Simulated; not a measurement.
# S2F2Pr2, PBE: a self-consistent calculation at fixed positions

Program: an electronic-structure code (development build), plane waves with its own PAW datasets. The cell is a known structure type with other elements put in, at an estimated volume. It was generated, and needn't be a real material.

## Input

Lengths are in Å, energies in eV and positions fractional. Keys for the starting density, mixing and convergence are left out.

```yaml
crystal:
  lattice:
    - [3.900493, 0.0, 0.0]
    - [0.0, 3.900493, 0.0]
    - [0.0, 0.0, 6.909425]
  atoms:
    - { symbol: S, position: [0.25, 0.25, 0.647] }
    - { symbol: S, position: [0.75, 0.75, 0.353] }
    - { symbol: F, position: [0.75, 0.25, 0.0] }
    - { symbol: F, position: [0.25, 0.75, 0.0] }
    - { symbol: Pr, position: [0.25, 0.25, 0.22943] }
    - { symbol: Pr, position: [0.75, 0.75, 0.77057] }
kpoints:
  mp_grid: { grid: [5, 5, 3], shift: [0.5, 0.5, 0.5] }
magnetization:
  spin_polarized: false
scf:
  occupations: { method: fermi_dirac }
  lower_state_search: "off"
hamiltonian:
  pseudopotentials: { kind: paw }
  xc: pbe
basis:
  ecutwfc: 420
```

## Result

- Free energy: -17300.9230 eV per cell, -2883.4872 eV per atom (its zero depends on the PAW datasets)
- Energy extrapolated to zero smearing: -17300.4473 eV per cell
- Valence electrons: 52
- k-points at the start of the run: 12
- Spin: not polarised

Electrons near each atom are the smooth valence density's integral over a sphere (radii in Å: S 1.32, F 0.96, Pr 1.40). The spheres may overlap, only waves up to 11 Å⁻¹ are summed, and the values aren't ionic charges.

| Atom | Electrons |
|---|---|
| S 1 | 5.42 |
| S 2 | 5.42 |
| F 3 | 6.73 |
| F 4 | 6.73 |
| Pr 5 | 10.37 |
| Pr 6 | 10.37 |

Long-wave Fourier components of the smooth valence density, as its integral over the cell times exp(-iG·r), in electrons:

| h k l | d, Å | Re | Im |
|---|---|---|---|
| 0 0 1 | 6.909 | 9.78 | 0.00 |
| 0 0 2 | 3.455 | -3.19 | 0.00 |
| 0 1 1 | 3.397 | -7.80 | 0.00 |
| 0 1 -1 | 3.397 | 7.80 | 0.00 |
| 1 0 1 | 3.397 | -7.80 | 0.00 |
| 1 0 -1 | 3.397 | 7.80 | 0.00 |
| 1 1 0 | 2.758 | -3.99 | 0.00 |
| 1 -1 0 | 2.758 | 3.99 | 0.00 |
| 0 1 2 | 2.586 | -6.03 | 0.00 |
| 0 1 -2 | 2.586 | 6.03 | 0.00 |
| 1 0 2 | 2.586 | -6.03 | 0.00 |
| 1 0 -2 | 2.586 | 6.03 | 0.00 |
| 1 1 1 | 2.562 | 11.2 | 0.00 |
| 1 1 -1 | 2.562 | 11.2 | 0.00 |

This state isn't known to be the ground state.
